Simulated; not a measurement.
# Os2As4, PBE: a self-consistent calculation at fixed positions

Program: an electronic-structure code (development build), plane waves with its own PAW datasets. The cell is strained, with displaced atoms. It was generated, and needn't be a real material.

## Input

Lengths are in Å, energies in eV and positions fractional. Keys for the starting density, mixing and convergence are left out.

```yaml
crystal:
  lattice:
    - [5.471461, -0.034755, -0.154389]
    - [-0.039755, 6.42817, -0.190953]
    - [-0.085952, -0.092938, 3.067688]
  atoms:
    - { symbol: Os, position: [0.982344, 0.009149, 0.062937] }
    - { symbol: Os, position: [0.493783, 0.49404, 0.478794] }
    - { symbol: As, position: [0.165572, 0.380577, 0.066996] }
    - { symbol: As, position: [0.854169, 0.596614, 0.032446] }
    - { symbol: As, position: [0.693409, 0.081542, 0.47717] }
    - { symbol: As, position: [0.306099, 0.815304, 0.555609] }
kpoints:
  mp_grid: { grid: [4, 3, 6], shift: [0.5, 0.5, 0.5] }
magnetization:
  spin_polarized: false
scf:
  occupations: { method: fermi_dirac }
  lower_state_search: "off"
hamiltonian:
  pseudopotentials: { kind: paw }
  xc: pbe
basis:
  ecutwfc: 420
```

## Result

- Free energy: -42191.5934 eV per cell, -7031.9322 eV per atom (its zero depends on the PAW datasets)
- Energy extrapolated to zero smearing: -42191.5665 eV per cell
- Valence electrons: 92
- k-points at the start of the run: 36
- Spin: not polarised

Electrons near each atom are the smooth valence density's integral over a sphere (radii in Å: Os 1.40, As 1.40). The spheres may overlap, only waves up to 11 Å⁻¹ are summed, and the values aren't ionic charges.

| Atom | Electrons |
|---|---|
| Os 1 | 15.19 |
| Os 2 | 15.10 |
| As 3 | 14.62 |
| As 4 | 14.34 |
| As 5 | 14.64 |
| As 6 | 14.22 |

Long-wave Fourier components of the smooth valence density, as the integral over the cell of the density times exp(-iG·r), in electrons:

| h k l | d, Å | Re | Im |
|---|---|---|---|
| 0 1 0 | 6.419 | -3.76 | 2.90 |
| 1 0 0 | 5.465 | 5.35 | 0.09 |
| 1 -1 0 | 4.192 | 4.51 | 8.82 |
| 1 1 0 | 4.130 | 11.1 | 4.86 |
| 0 2 0 | 3.209 | 21.9 | -1.17 |
| 0 0 1 | 3.060 | -1.03 | -9.09 |
| 0 1 -1 | 2.829 | -4.22 | -6.85 |
| 1 -2 0 | 2.786 | -26.7 | 15.1 |
| 1 2 0 | 2.749 | 32.0 | 11.5 |
| 1 0 -1 | 2.737 | 29.3 | 6.53 |
| 2 0 0 | 2.732 | -5.18 | 3.47 |
| 0 1 1 | 2.699 | -15.1 | -1.81 |
| 1 0 1 | 2.607 | 33.2 | -4.91 |
| 1 1 -1 | 2.561 | -28.3 | -6.71 |

This state isn't known to be the ground state.
